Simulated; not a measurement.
# HCs, r2SCANh: a self-consistent calculation at fixed positions

Program: an electronic-structure code (development build), plane waves with its own PAW datasets. The system is an isolated atom, molecule or cluster in a periodic box.

## Input

Lengths are in Å, energies in eV and positions fractional. Keys for the starting density, mixing and convergence are left out.

```yaml
crystal:
  lattice:
    - [10.570409, 0.0, 0.0]
    - [0.0, 10.570409, 0.0]
    - [0.0, 0.0, 10.570409]
  atoms:
    - { symbol: H, position: [0.5, 0.5, 0.37492404], spin: 0.5 }
    - { symbol: Cs, position: [0.5, 0.5, 0.62507596], spin: 0.5 }
kpoints:
  mp_grid: { grid: [1, 1, 1], shift: [0, 0, 0] }
magnetization:
  spin_polarized: true
scf:
  occupations: { method: gaussian, width: 0.0241 }
hamiltonian:
  pseudopotentials: { kind: paw }
  xc: r2scanh
basis:
  ecutwfc: 500
total_charge: -1
```

## Result

- Free energy: -5702.3283 eV per cell, -2851.1642 eV per atom (its zero depends on the PAW datasets)
- Valence electrons: 11
- k-points at the start of the run: 1
- Spin: collinear
- Total spin moment of the cell: about 1.0 μB

Electrons near each atom are the smooth valence density's integral over a sphere (radii in Å: H 0.66, Cs 1.40). The spheres may overlap, only waves up to 11 Å⁻¹ are summed, and the values aren't ionic charges. The spin moments are the program's own, from other spheres that don't overlap.

| Atom | Electrons | Spin moment, μB |
|---|---|---|
| H 1 | 0.57 | 0.10 |
| Cs 2 | 6.68 | 0.01 |

Long-wave Fourier components of the smooth valence density, as its integral over the cell times exp(-iG·r), in electrons:

| h k l | d, Å | Re | Im |
|---|---|---|---|
| 0 0 1 | 10.570 | -6.49 | 4.64 |
| 0 1 0 | 10.570 | -9.30 | 0.00 |
| 1 0 0 | 10.570 | -9.30 | 0.00 |
| 0 1 1 | 7.474 | 5.94 | -4.01 |
| 0 1 -1 | 7.474 | 5.94 | 4.01 |
| 1 0 1 | 7.474 | 5.94 | -4.01 |
| 1 0 -1 | 7.474 | 5.94 | 4.01 |
| 1 1 0 | 7.474 | 8.47 | 0.00 |
| 1 -1 0 | 7.474 | 8.47 | 0.00 |
| 1 1 1 | 6.103 | -5.48 | 3.61 |
| 1 1 -1 | 6.103 | -5.48 | -3.61 |
| 1 -1 1 | 6.103 | -5.48 | 3.61 |
| 1 -1 -1 | 6.103 | -5.48 | -3.61 |
| 0 0 2 | 5.285 | -0.20 | -4.61 |

This state isn't known to be the ground state.
